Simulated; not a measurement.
# Al2Pt, a composed functional: a self-consistent calculation at fixed positions

Program: an electronic-structure code (development build), plane waves with its own PAW datasets. The system is an isolated atom, molecule or cluster in a periodic box.

## Input

Lengths are in Å, energies in eV and positions fractional. Keys for the starting density, mixing and convergence are left out.

```yaml
crystal:
  lattice:
    - [12.432235, 0.0, 0.0]
    - [0.0, 12.432235, 0.0]
    - [0.0, 0.0, 12.432235]
  atoms:
    - { symbol: Al, position: [0.5, 0.5, 0.5] }
    - { symbol: Pt, position: [0.5, 0.5, 0.697940982] }
    - { symbol: Al, position: [0.49998386, 0.686381977, 0.637084828] }
kpoints:
  mp_grid: { grid: [1, 1, 1], shift: [0, 0, 0] }
magnetization:
  spin_polarized: false
scf:
  occupations: { method: fermi_dirac }
hamiltonian:
  pseudopotentials: { kind: paw }
  xc:
    exchange: pbe
    correlation: pbe
    exx: [{ coeff: 0.249, omega: 0.511 }, { coeff: 0.044 }]
basis:
  ecutwfc: 420
```

## Result

- Free energy: -13596.1013 eV per cell, -4532.0338 eV per atom (its zero depends on the PAW datasets)
- Valence electrons: 24
- k-points at the start of the run: 1
- Spin: not polarised

Electrons near each atom are the smooth valence density's integral over a sphere (radii in Å: Al 1.40, Pt 1.40). The spheres may overlap, only waves up to 11 Å⁻¹ are summed, and the values aren't ionic charges.

| Atom | Electrons |
|---|---|
| Al 1 | 1.76 |
| Pt 2 | 16.91 |
| Al 3 | 1.78 |

Long-wave Fourier components of the smooth valence density, as its integral over the cell times exp(-iG·r), in electrons:

| h k l | d, Å | Re | Im |
|---|---|---|---|
| 0 0 1 | 12.432 | -10.0 | 18.6 |
| 0 1 0 | 12.432 | -21.3 | 2.45 |
| 1 0 0 | 12.432 | -22.9 | 0.00 |
| 0 1 1 | 8.791 | 6.83 | -18.3 |
| 0 1 -1 | 8.791 | 10.1 | 15.4 |
| 1 0 1 | 8.791 | 9.44 | -17.9 |
| 1 0 -1 | 8.791 | 9.44 | 17.9 |
| 1 1 0 | 8.791 | 20.3 | -2.24 |
| 1 -1 0 | 8.791 | 20.3 | 2.24 |
| 1 1 1 | 7.178 | -6.53 | 17.6 |
| 1 1 -1 | 7.178 | -9.50 | -14.9 |
| 1 -1 1 | 7.178 | -9.50 | 14.9 |
| 1 -1 -1 | 7.178 | -6.53 | -17.6 |
| 0 0 2 | 6.216 | -11.1 | -11.8 |

This state isn't known to be the ground state.
